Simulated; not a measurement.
# Mn2Sn2O6, PBE: a self-consistent calculation at fixed positions

Program: an electronic-structure code (development build), plane waves with its own PAW datasets. The cell is a known structure type with other elements put in, at an estimated volume. It was generated, and needn't be a real material.

## Input

Lengths are in Å, energies in eV and positions fractional. Keys for the starting density, mixing and convergence are left out.

```yaml
crystal:
  lattice:
    - [5.273572, 0.0, 0.0]
    - [-2.636786, 4.567053, 0.0]
    - [-2.636786, 1.522351, 5.021051]
  atoms:
    - { symbol: Mn, position: [0.36388, 0.63612, 0.09164] }
    - { symbol: Mn, position: [0.63612, 0.36388, 0.90836] }
    - { symbol: Sn, position: [0.15687, 0.84313, 0.47061] }
    - { symbol: Sn, position: [0.84313, 0.15687, 0.52939] }
    - { symbol: O, position: [0.5599, 0.796, 0.7221] }
    - { symbol: O, position: [0.204, 0.0418, 0.7221] }
    - { symbol: O, position: [0.9582, 0.4401, 0.7221] }
    - { symbol: O, position: [0.4401, 0.204, 0.2779] }
    - { symbol: O, position: [0.796, 0.9582, 0.2779] }
    - { symbol: O, position: [0.0418, 0.5599, 0.2779] }
kpoints:
  mp_grid: { grid: [4, 4, 4], shift: [0.0, 0.0, 0.0] }
magnetization:
  spin_polarized: false
scf:
  occupations: { method: fermi_dirac }
  lower_state_search: "off"
hamiltonian:
  pseudopotentials: { kind: paw }
  xc: pbe
basis:
  ecutwfc: 420
```

## Result

- Free energy: -23243.3868 eV per cell, -2324.3387 eV per atom (its zero depends on the PAW datasets)
- Energy extrapolated to zero smearing: -23243.1633 eV per cell
- Valence electrons: 94
- k-points at the start of the run: 14
- Spin: not polarised

Electrons near each atom are the smooth valence density's integral over a sphere (radii in Å: Mn 1.40, Sn 1.40, O 0.95). The spheres may overlap, only waves up to 11 Å⁻¹ are summed, and the values aren't ionic charges.

| Atom | Electrons |
|---|---|
| Mn 1 | 13.99 |
| Mn 2 | 13.99 |
| Sn 3 | 13.21 |
| Sn 4 | 13.21 |
| O 5 | 5.75 |
| O 6 | 5.75 |
| O 7 | 5.75 |
| O 8 | 5.75 |
| O 9 | 5.75 |
| O 10 | 5.75 |

Long-wave Fourier components of the smooth valence density, as its integral over the cell times exp(-iG·r), in electrons:

| h k l | d, Å | Re | Im |
|---|---|---|---|
| 0 0 1 | 5.021 | -5.83 | 0.00 |
| 0 1 0 | 4.371 | -1.33 | 0.00 |
| 1 0 0 | 4.371 | -1.33 | 0.00 |
| 1 -1 -1 | 4.371 | -1.33 | 0.00 |
| 0 1 1 | 3.905 | -14.7 | 0.00 |
| 1 0 -1 | 3.905 | -14.7 | 0.00 |
| 1 -1 0 | 3.905 | -14.7 | 0.00 |
| 0 1 -1 | 2.905 | -28.0 | 0.00 |
| 1 0 1 | 2.905 | -28.0 | 0.00 |
| 1 -1 -2 | 2.905 | -28.0 | 0.00 |
| 1 1 0 | 2.637 | 22.1 | 0.00 |
| 1 -2 -1 | 2.637 | 22.1 | 0.00 |
| 2 -1 -1 | 2.637 | 22.1 | 0.00 |
| 0 1 2 | 2.515 | 9.32 | 0.00 |

This state isn't known to be the ground state.
